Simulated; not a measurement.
# CuKO2, a composed functional: a self-consistent calculation at fixed positions

Program: an electronic-structure code (development build), plane waves with its own PAW datasets. The cell is a known structure type with other elements put in, at an estimated volume. It was generated, and needn't be a real material.

## Input

Lengths are in Å, energies in eV and positions fractional. Keys for the starting density, mixing and convergence are left out.

```yaml
crystal:
  lattice:
    - [1.866444, 3.232773, 0.0]
    - [-1.866444, 3.232773, 0.0]
    - [0.0, -2.155182, 5.851275]
  atoms:
    - { symbol: Cu, position: [0.0, 0.0, 0.0] }
    - { symbol: K, position: [0.5, 0.5, 0.5] }
    - { symbol: O, position: [0.108, 0.108, 0.324] }
    - { symbol: O, position: [0.892, 0.892, 0.676] }
kpoints:
  mp_grid: { grid: [6, 6, 3], shift: [0.0, 0.0, 0.0] }
magnetization:
  spin_polarized: false
scf:
  occupations: { method: gaussian, width: 0.1563 }
  lower_state_search: "off"
hamiltonian:
  pseudopotentials: { kind: paw }
  xc:
    exchange: { pbe: { weight: 1.0, kappa: 1.171, mu: 0.2532 } }
    correlation: pbe
basis:
  ecutwfc: 420
```

## Result

- Free energy: -9330.8864 eV per cell, -2332.7216 eV per atom (its zero depends on the PAW datasets)
- Energy extrapolated to zero smearing: -9330.8377 eV per cell
- Valence electrons: 40
- k-points at the start of the run: 34
- Spin: not polarised

Electrons near each atom are the smooth valence density's integral over a sphere (radii in Å: Cu 1.40, K 1.40, O 0.95). The spheres may overlap, only waves up to 11 Å⁻¹ are summed, and the values aren't ionic charges.

| Atom | Electrons |
|---|---|
| Cu 1 | 18.61 |
| K 2 | 8.14 |
| O 3 | 5.46 |
| O 4 | 5.46 |

Long-wave Fourier components of the smooth valence density, as the integral over the cell of the density times exp(-iG·r), in electrons:

| h k l | d, Å | Re | Im |
|---|---|---|---|
| 0 0 1 | 5.851 | 4.79 | 0.00 |
| 1 1 -1 | 3.179 | 16.6 | 0.00 |
| 0 1 0 | 3.179 | 16.6 | 0.00 |
| 1 0 0 | 3.179 | 16.6 | 0.00 |
| 0 1 -1 | 3.034 | 21.6 | 0.00 |
| 1 0 -1 | 3.034 | 21.6 | 0.00 |
| 1 1 0 | 3.034 | 21.6 | 0.00 |
| 0 0 2 | 2.926 | 14.0 | 0.00 |
| 0 1 1 | 2.603 | 10.7 | 0.00 |
| 1 0 1 | 2.603 | 10.7 | 0.00 |
| 1 1 -2 | 2.603 | 10.7 | 0.00 |
| 0 1 -2 | 2.378 | 1.83 | 0.00 |
| 1 1 1 | 2.378 | 1.82 | 0.00 |
| 1 0 -2 | 2.378 | 1.83 | 0.00 |

This state isn't known to be the ground state.
